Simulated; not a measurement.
# Si4La2, PBE: a self-consistent calculation at fixed positions

Program: an electronic-structure code (development build), plane waves with its own PAW datasets. The cell is a known structure type with other elements put in, then strained and with its atoms displaced. It was generated, and needn't be a real material.

## Input

Lengths are in Å, energies in eV and positions fractional. Keys for the starting density, mixing and convergence are left out.

```yaml
crystal:
  lattice:
    - [0.012892, 4.294545, 0.018693]
    - [4.26859, 0.012892, -0.038261]
    - [2.203843, 2.122889, -6.991032]
  atoms:
    - { symbol: Si, position: [0.426037, 0.423339, 0.168189] }
    - { symbol: Si, position: [0.167976, 0.671561, 0.676908] }
    - { symbol: Si, position: [0.331521, 0.824249, 0.33267] }
    - { symbol: Si, position: [0.59073, 0.577393, 0.816065] }
    - { symbol: La, position: [0.977289, 0.016823, 0.007353] }
    - { symbol: La, position: [0.759494, 0.251841, 0.503415] }
kpoints:
  mp_grid: { grid: [5, 5, 3], shift: [0.5, 0.5, 0.5] }
magnetization:
  spin_polarized: false
scf:
  occupations: { method: fermi_dirac }
  lower_state_search: "off"
hamiltonian:
  pseudopotentials: { kind: paw }
  xc: pbe
basis:
  ecutwfc: 420
```

## Result

- Free energy: -15047.2775 eV per cell, -2507.8796 eV per atom (its zero depends on the PAW datasets)
- Energy extrapolated to zero smearing: -15047.2208 eV per cell
- Valence electrons: 38
- k-points at the start of the run: 38
- Spin: not polarised

Electrons near each atom are the smooth valence density's integral over a sphere (radii in Å: Si 1.40, La 1.40). The spheres may overlap, only waves up to 11 Å⁻¹ are summed, and the values aren't ionic charges.

| Atom | Electrons |
|---|---|
| Si 1 | 3.47 |
| Si 2 | 3.56 |
| Si 3 | 3.50 |
| Si 4 | 3.55 |
| La 5 | 8.27 |
| La 6 | 8.28 |

Long-wave Fourier components of the smooth valence density, as its integral over the cell times exp(-iG·r), in electrons:

| h k l | d, Å | Re | Im |
|---|---|---|---|
| 0 0 1 | 6.980 | -0.15 | 0.01 |
| 1 0 0 | 4.115 | 2.92 | 3.67 |
| 0 1 1 | 4.102 | 2.91 | 1.67 |
| 1 0 1 | 4.094 | 2.32 | -2.08 |
| 0 1 0 | 4.061 | 2.35 | -3.14 |
| 0 0 2 | 3.490 | 6.35 | -0.78 |
| 0 1 2 | 3.174 | 4.44 | -5.48 |
| 1 0 -1 | 3.170 | 4.24 | -3.59 |
| 1 0 2 | 3.142 | 5.07 | 4.71 |
| 0 1 -1 | 3.118 | 4.21 | 3.93 |
| 1 1 1 | 3.037 | 0.01 | 0.36 |
| 1 -1 0 | 3.018 | -0.13 | 1.12 |
| 1 1 2 | 2.791 | 8.13 | -0.59 |
| 1 -1 -1 | 2.789 | 8.19 | 0.85 |

This state isn't known to be the ground state.
